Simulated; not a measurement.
# PbMnCl3, a composed functional: a self-consistent calculation at fixed positions

Program: an electronic-structure code (development build), plane waves with its own PAW datasets. The cell is a known structure type with other elements put in, at an estimated volume. It was generated, and needn't be a real material.

## Input

Lengths are in Å, energies in eV and positions fractional. Keys for the starting density, mixing and convergence are left out.

```yaml
crystal:
  lattice:
    - [4.78950401, 0.0, 0.0]
    - [0.0, 4.78950401, 0.0]
    - [0.0, 0.0, 5.07950245]
  atoms:
    - { symbol: Pb, position: [0.0, 0.0, 0.0] }
    - { symbol: Mn, position: [0.5, 0.5, 0.5368] }
    - { symbol: Cl, position: [0.5, 0.5, 0.11] }
    - { symbol: Cl, position: [0.5, 0.0, 0.609] }
    - { symbol: Cl, position: [0.0, 0.5, 0.609] }
kpoints:
  mp_grid: { grid: [4, 4, 4], shift: [0.5, 0.5, 0.5] }
magnetization:
  spin_polarized: false
scf:
  occupations: { method: cold, width: 0.0107 }
  lower_state_search: "off"
hamiltonian:
  pseudopotentials: { kind: paw }
  xc: { exchange: { b88: 0.86, rpbe: 0.14 }, correlation: pbe }
basis:
  ecutwfc: 420
```

## Result

- Free energy: -19102.5281 eV per cell, -3820.5056 eV per atom (its zero depends on the PAW datasets)
- Energy extrapolated to zero smearing: -19102.5281 eV per cell
- Valence electrons: 50
- k-points at the start of the run: 6
- Spin: not polarised

Electrons near each atom are the smooth valence density's integral over a sphere (radii in Å: Pb 1.40, Mn 1.40, Cl 1.28). The spheres may overlap, only waves up to 11 Å⁻¹ are summed, and the values aren't ionic charges.

| Atom | Electrons |
|---|---|
| Pb 1 | 11.72 |
| Mn 2 | 14.54 |
| Cl 3 | 6.28 |
| Cl 4 | 6.24 |
| Cl 5 | 6.24 |

Long-wave Fourier components of the smooth valence density, as its integral over the cell times exp(-iG·r), in electrons:

| h k l | d, Å | Re | Im |
|---|---|---|---|
| 0 0 1 | 5.080 | -6.20 | 6.40 |
| 0 1 0 | 4.790 | -7.70 | 0.00 |
| 1 0 0 | 4.790 | -7.70 | 0.00 |
| 0 1 1 | 3.485 | 16.2 | 0.17 |
| 0 1 -1 | 3.485 | 16.2 | -0.17 |
| 1 0 1 | 3.485 | 16.2 | 0.17 |
| 1 0 -1 | 3.485 | 16.2 | -0.17 |
| 1 1 0 | 3.387 | 15.3 | 0.00 |
| 1 -1 0 | 3.387 | 15.3 | 0.00 |
| 1 1 1 | 2.818 | 4.53 | -3.84 |
| 1 1 -1 | 2.818 | 4.53 | 3.84 |
| 1 -1 1 | 2.818 | 4.53 | -3.84 |
| 1 -1 -1 | 2.818 | 4.53 | 3.84 |
| 0 0 2 | 2.540 | 16.0 | -11.9 |

This state isn't known to be the ground state.
